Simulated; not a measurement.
# Ag2Ce2, PBE +U: a self-consistent calculation at fixed positions

Program: an electronic-structure code (development build), plane waves with its own PAW datasets. The cell matches entry 1509183 of the Crystallography Open Database, at 1.007 times its volume per atom.

## Input

Lengths are in Å, energies in eV and positions fractional. Keys for the starting density, mixing and convergence are left out.

```yaml
crystal:
  lattice:
    - [3.7883303, 0.0, 0.0]
    - [0.0, 7.57666059, 0.0]
    - [0.0, 0.0, 3.7883303]
  atoms:
    - { symbol: Ag, position: [0.0, 0.0, 0.0], spin: 0.0 }
    - { symbol: Ag, position: [0.0, 0.5, 0.0], spin: 0.0 }
    - { symbol: Ce, position: [0.5, 0.25, 0.5], spin: 1.0 }
    - { symbol: Ce, position: [0.5, 0.75, 0.5], spin: 1.0 }
kpoints:
  mp_grid: { grid: [5, 3, 5], shift: [0.0, 0.5, 0.0] }
magnetization:
  spin_polarized: true
scf:
  occupations: { method: gaussian, width: 0.2523 }
hamiltonian:
  pseudopotentials: { kind: paw }
  xc: pbe
  hubbard:
    projectors: all-electron-ortho-atomic
    sites: [{ species: Ce, l: f, u: 5.9, j: 0.86 }]
basis:
  ecutwfc: 420
```

## Result

- Free energy: -28331.8824 eV per cell, -7082.9706 eV per atom (its zero depends on the PAW datasets)
- Energy extrapolated to zero smearing: -28331.8164 eV per cell
- Valence electrons: 62
- k-points at the start of the run: 38 (the crystal's symmetry wasn't imposed)
- Spin: collinear
- Total spin moment of the cell: about 2.7 μB

Electrons near each atom are the smooth valence density's integral over a sphere (radii in Å: Ag 1.40, Ce 1.40). The spheres may overlap, only waves up to 11 Å⁻¹ are summed, and the values aren't ionic charges. The spin moments are the program's own, from other spheres that don't overlap.

| Atom | Electrons | Spin moment, μB |
|---|---|---|
| Ag 1 | 18.08 | 0.03 |
| Ag 2 | 18.08 | 0.03 |
| Ce 3 | 9.27 | 1.15 |
| Ce 4 | 9.27 | 1.15 |

Long-wave Fourier components of the smooth valence density, as its integral over the cell times exp(-iG·r), in electrons:

| h k l | d, Å | Re | Im |
|---|---|---|---|
| 0 0 1 | 3.788 | 16.6 | 0.00 |
| 1 0 0 | 3.788 | 16.6 | 0.00 |
| 0 2 0 | 3.788 | 16.6 | 0.00 |
| 1 0 1 | 2.679 | 30.3 | 0.00 |
| 1 0 -1 | 2.679 | 30.3 | 0.00 |
| 0 2 1 | 2.679 | 30.4 | 0.00 |
| 0 2 -1 | 2.679 | 30.4 | 0.00 |
| 1 2 0 | 2.679 | 30.3 | 0.00 |
| 1 -2 0 | 2.679 | 30.4 | 0.00 |
| 1 2 1 | 2.187 | 14.1 | 0.00 |
| 1 2 -1 | 2.187 | 14.1 | 0.00 |
| 1 -2 1 | 2.187 | 14.1 | 0.00 |
| 1 -2 -1 | 2.187 | 14.1 | 0.00 |
| 0 3 1 | 2.101 | 0.00 | 0.02 |

This state isn't known to be the ground state. An open f shell has many self-consistent states, and a run often ends in a higher one.
